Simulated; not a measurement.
# PbTl3Pd, PBEsol: a self-consistent calculation at fixed positions

Program: an electronic-structure code (development build), plane waves with its own PAW datasets. The cell is a known structure type with other elements put in, at an estimated volume. It was generated, and needn't be a real material.

## Input

Lengths are in Å, energies in eV and positions fractional. Keys for the starting density, mixing and convergence are left out.

```yaml
crystal:
  lattice:
    - [5.31435636, 0.0, 0.0]
    - [0.0, 5.31435636, 0.0]
    - [0.0, 0.0, 5.31435636]
  atoms:
    - { symbol: Pb, position: [0.5, 0.5, 0.5] }
    - { symbol: Tl, position: [0.5, 0.0, 0.0] }
    - { symbol: Tl, position: [0.0, 0.5, 0.0] }
    - { symbol: Tl, position: [0.0, 0.0, 0.5] }
    - { symbol: Pd, position: [0.0, 0.0, 0.0] }
kpoints:
  mp_grid: { grid: [4, 4, 4], shift: [0.0, 0.0, 0.0] }
magnetization:
  spin_polarized: false
scf:
  occupations: { method: fermi_dirac }
  lower_state_search: "off"
hamiltonian:
  pseudopotentials: { kind: paw }
  xc: pbesol
basis:
  ecutwfc: 420
```

## Result

- Free energy: -52547.9667 eV per cell, -10509.5933 eV per atom (its zero depends on the PAW datasets)
- Energy extrapolated to zero smearing: -52547.8738 eV per cell
- Valence electrons: 71
- k-points at the start of the run: 10
- Spin: not polarised

Electrons near each atom are the smooth valence density's integral over a sphere (radii in Å: Pb 1.40, Tl 1.40, Pd 1.40). The spheres may overlap, only waves up to 11 Å⁻¹ are summed, and the values aren't ionic charges.

| Atom | Electrons |
|---|---|
| Pb 1 | 11.86 |
| Tl 2 | 11.29 |
| Tl 3 | 11.29 |
| Tl 4 | 11.29 |
| Pd 5 | 17.47 |

Long-wave Fourier components of the smooth valence density, as its integral over the cell times exp(-iG·r), in electrons:

| h k l | d, Å | Re | Im |
|---|---|---|---|
| 0 0 1 | 5.314 | 14.8 | 0.00 |
| 0 1 0 | 5.314 | 14.8 | 0.00 |
| 1 0 0 | 5.314 | 14.8 | 0.00 |
| 0 1 1 | 3.758 | 14.2 | 0.00 |
| 0 1 -1 | 3.758 | 14.2 | 0.00 |
| 1 0 1 | 3.758 | 14.2 | 0.00 |
| 1 0 -1 | 3.758 | 14.2 | 0.00 |
| 1 1 0 | 3.758 | 14.2 | 0.00 |
| 1 -1 0 | 3.758 | 14.2 | 0.00 |
| 1 1 1 | 3.068 | -16.9 | 0.00 |
| 1 1 -1 | 3.068 | -16.9 | 0.00 |
| 1 -1 1 | 3.068 | -16.9 | 0.00 |
| 1 -1 -1 | 3.068 | -16.9 | 0.00 |
| 0 0 2 | 2.657 | 34.8 | 0.00 |

This state isn't known to be the ground state.
